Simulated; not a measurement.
# W2Pt6, BLYP: a self-consistent calculation at fixed positions

Program: an electronic-structure code (development build), plane waves with its own PAW datasets. The cell is a known structure type with other elements put in, then strained and with its atoms displaced. It was generated, and needn't be a real material.

## Input

Lengths are in Å, energies in eV and positions fractional. Keys for the starting density, mixing and convergence are left out.

```yaml
crystal:
  lattice:
    - [5.620255, 0.176676, -0.081494]
    - [-2.657122, 4.803522, 0.034914]
    - [-0.06501, -0.005373, 4.622141]
  atoms:
    - { symbol: W, position: [0.328625, 0.659019, 0.275526] }
    - { symbol: W, position: [0.641764, 0.326156, 0.77149] }
    - { symbol: Pt, position: [0.823699, 0.653389, 0.240142] }
    - { symbol: Pt, position: [0.129062, 0.81378, 0.725478] }
    - { symbol: Pt, position: [0.362998, 0.166327, 0.261042] }
    - { symbol: Pt, position: [0.184992, 0.371474, 0.742551] }
    - { symbol: Pt, position: [0.794137, 0.137725, 0.237217] }
    - { symbol: Pt, position: [0.661027, 0.831878, 0.738507] }
kpoints:
  mp_grid: { grid: [4, 4, 4], shift: [0.0, 0.5, 0.5] }
magnetization:
  spin_polarized: false
scf:
  occupations: { method: fermi_dirac, width: 0.0595 }
  lower_state_search: "off"
hamiltonian:
  pseudopotentials: { kind: paw }
  xc: blyp
basis:
  ecutwfc: 420
```

## Result

- Free energy: -96112.5822 eV per cell, -12014.0728 eV per atom (its zero depends on the PAW datasets)
- Energy extrapolated to zero smearing: -96112.5490 eV per cell
- Valence electrons: 136
- k-points at the start of the run: 32
- Spin: not polarised

Electrons near each atom are the smooth valence density's integral over a sphere (radii in Å: W 1.40, Pt 1.40). The spheres may overlap, only waves up to 11 Å⁻¹ are summed, and the values aren't ionic charges.

| Atom | Electrons |
|---|---|
| W 1 | 12.39 |
| W 2 | 12.40 |
| Pt 3 | 17.19 |
| Pt 4 | 17.17 |
| Pt 5 | 17.23 |
| Pt 6 | 17.17 |
| Pt 7 | 17.20 |
| Pt 8 | 17.22 |

Long-wave Fourier components of the smooth valence density, as its integral over the cell times exp(-iG·r), in electrons:

| h k l | d, Å | Re | Im |
|---|---|---|---|
| 1 0 0 | 5.002 | -2.69 | 3.39 |
| 0 1 0 | 4.885 | 0.60 | 3.39 |
| 1 -1 0 | 4.739 | 1.14 | -1.99 |
| 0 0 1 | 4.621 | -3.13 | -0.07 |
| 1 0 -1 | 3.439 | -9.14 | 0.95 |
| 0 1 -1 | 3.358 | 7.44 | 0.49 |
| 0 1 1 | 3.355 | -8.97 | -7.61 |
| 1 0 1 | 3.351 | 9.11 | 9.82 |
| 1 -1 -1 | 3.348 | 7.77 | -4.09 |
| 1 -1 1 | 3.270 | -8.01 | 2.35 |
| 1 1 0 | 2.896 | -7.88 | 13.6 |
| 2 -1 0 | 2.805 | -5.36 | -1.19 |
| 1 -2 0 | 2.743 | -6.28 | -2.91 |
| 2 0 0 | 2.501 | -29.0 | -3.62 |

This state isn't known to be the ground state.
